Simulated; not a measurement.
# Y2Se6Ag2Ba2, PBE: a self-consistent calculation at fixed positions

Program: an electronic-structure code (development build), plane waves with its own PAW datasets. The cell is strained, with displaced atoms. It was generated, and needn't be a real material.

## Input

Lengths are in Å, energies in eV and positions fractional. Keys for the starting density, mixing and convergence are left out.

```yaml
crystal:
  lattice:
    - [4.132639, 0.070113, -0.048107]
    - [1.950292, -7.014387, -0.072933]
    - [0.120705, -0.074109, -10.689224]
  atoms:
    - { symbol: "Y", position: [0.020924, 0.9813, 0.012387] }
    - { symbol: "Y", position: [0.01685, 0.001562, 0.491818] }
    - { symbol: Se, position: [0.64145, 0.736437, 0.976452] }
    - { symbol: Se, position: [0.349332, 0.278178, 0.438571] }
    - { symbol: Se, position: [0.355596, 0.302033, 0.049316] }
    - { symbol: Se, position: [0.667763, 0.721446, 0.548026] }
    - { symbol: Ag, position: [0.564762, 0.952039, 0.730036] }
    - { symbol: Ag, position: [0.48668, 0.052623, 0.276881] }
    - { symbol: Se, position: [0.086478, 0.852709, 0.26169] }
    - { symbol: Se, position: [0.913934, 0.146473, 0.746706] }
    - { symbol: Ba, position: [0.252728, 0.497439, 0.742165] }
    - { symbol: Ba, position: [0.691233, 0.501173, 0.251388] }
kpoints:
  mp_grid: { grid: [5, 3, 2], shift: [0.5, 0.0, 0.0] }
magnetization:
  spin_polarized: false
scf:
  occupations: { method: fermi_dirac }
  lower_state_search: "off"
hamiltonian:
  pseudopotentials: { kind: paw }
  xc: pbe
basis:
  ecutwfc: 420
```

## Result

- Free energy: -67608.9707 eV per cell, -5634.0809 eV per atom (its zero depends on the PAW datasets)
- Energy extrapolated to zero smearing: -67608.9706 eV per cell
- Valence electrons: 176
- k-points at the start of the run: 16
- Spin: not polarised

Electrons near each atom are the smooth valence density's integral over a sphere (radii in Å: Y 1.40, Se 1.40, Ag 1.40, Ba 1.40). The spheres may overlap, only waves up to 11 Å⁻¹ are summed, and the values aren't ionic charges.

| Atom | Electrons |
|---|---|
| Y 1 | 8.82 |
| Y 2 | 8.90 |
| Se 3 | 15.12 |
| Se 4 | 15.23 |
| Se 5 | 14.99 |
| Se 6 | 15.12 |
| Ag 7 | 18.30 |
| Ag 8 | 18.33 |
| Se 9 | 15.32 |
| Se 10 | 15.31 |
| Ba 11 | 7.35 |
| Ba 12 | 7.39 |

Long-wave Fourier components of the smooth valence density, as its integral over the cell times exp(-iG·r), in electrons:

| h k l | d, Å | Re | Im |
|---|---|---|---|
| 0 0 1 | 10.686 | -6.38 | -4.86 |
| 0 1 0 | 7.046 | 42.4 | 1.14 |
| 0 1 1 | 5.922 | -9.10 | 2.27 |
| 0 1 -1 | 5.844 | -2.97 | 0.82 |
| 0 0 2 | 5.343 | -9.81 | -0.43 |
| 0 1 2 | 4.287 | -20.1 | 8.90 |
| 0 1 -2 | 4.228 | -32.5 | 0.99 |
| 1 0 0 | 4.000 | -24.8 | 3.28 |
| 1 1 0 | 3.928 | -24.9 | 7.40 |
| 1 0 1 | 3.769 | -21.4 | 3.11 |
| 1 0 -1 | 3.724 | 22.5 | -4.85 |
| 1 1 1 | 3.718 | 16.8 | -1.63 |
| 1 1 -1 | 3.656 | -7.33 | 1.87 |
| 0 0 3 | 3.562 | 22.0 | -9.49 |

This state isn't known to be the ground state.
